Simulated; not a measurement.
# NBa2H, LC-ωPBE: a self-consistent calculation at fixed positions

Program: an electronic-structure code (development build), plane waves with its own PAW datasets. The cell is strained, with displaced atoms. It was generated, and needn't be a real material.

## Input

Lengths are in Å, energies in eV and positions fractional. Keys for the starting density, mixing and convergence are left out.

```yaml
crystal:
  lattice:
    - [4.075607, 0.004385, 0.027237]
    - [-2.034006, 3.367173, -0.06803]
    - [0.043682, -2.352843, 6.573229]
  atoms:
    - { symbol: "N", position: [0.534363, 0.030231, 0.511952] }
    - { symbol: Ba, position: [0.192321, 0.421623, 0.728616] }
    - { symbol: Ba, position: [0.770842, 0.520134, 0.288092] }
    - { symbol: H, position: [0.025881, 0.977687, 0.99311] }
kpoints:
  mp_grid: { grid: [3, 4, 2], shift: [0, 0, 0] }
magnetization:
  spin_polarized: false
scf:
  occupations: { method: fermi_dirac }
hamiltonian:
  pseudopotentials: { kind: paw }
  xc: lc_wpbe
basis:
  ecutwfc: 420
```

## Result

The hybrid ran on the mesh above. Its free energy and density were then corrected to a 5×6×3 mesh, by adding the change that a PBE run showed between the two meshes.

- Free energy: -12296.7442 eV per cell, -3074.1860 eV per atom (its zero depends on the PAW datasets)
- Valence electrons: 26
- k-points at the start of the run: 14
- Spin: not polarised

Electrons near each atom are the smooth valence density's integral over a sphere (radii in Å: N 1.02, Ba 1.40, H 0.66). The spheres may overlap, only waves up to 11 Å⁻¹ are summed, and the values aren't ionic charges.

| Atom | Electrons |
|---|---|
| N 1 | 4.76 |
| Ba 2 | 7.44 |
| Ba 3 | 7.41 |
| H 4 | 0.63 |

Long-wave Fourier components of the smooth valence density, as its integral over the cell times exp(-iG·r), in electrons:

| h k l | d, Å | Re | Im |
|---|---|---|---|
| 0 0 1 | 6.534 | -6.83 | 0.59 |
| 1 0 0 | 3.434 | -1.00 | 0.96 |
| 1 -1 0 | 3.412 | -2.64 | -0.20 |
| 0 1 -1 | 3.337 | -4.06 | 0.35 |
| 1 -1 1 | 3.312 | -3.22 | 0.34 |
| 1 0 -1 | 3.294 | -3.17 | -2.08 |
| 0 0 2 | 3.267 | -2.71 | 0.28 |
| 0 1 0 | 3.154 | -2.51 | -1.90 |
| 1 0 1 | 2.837 | 9.79 | -0.77 |
| 0 1 -2 | 2.819 | 10.1 | 1.62 |
| 1 -1 -1 | 2.801 | 10.1 | -0.21 |
| 1 -1 2 | 2.642 | -0.84 | 0.12 |
| 1 0 -2 | 2.614 | -1.81 | 0.15 |
| 0 1 1 | 2.515 | -0.02 | 1.13 |

This state isn't known to be the ground state.
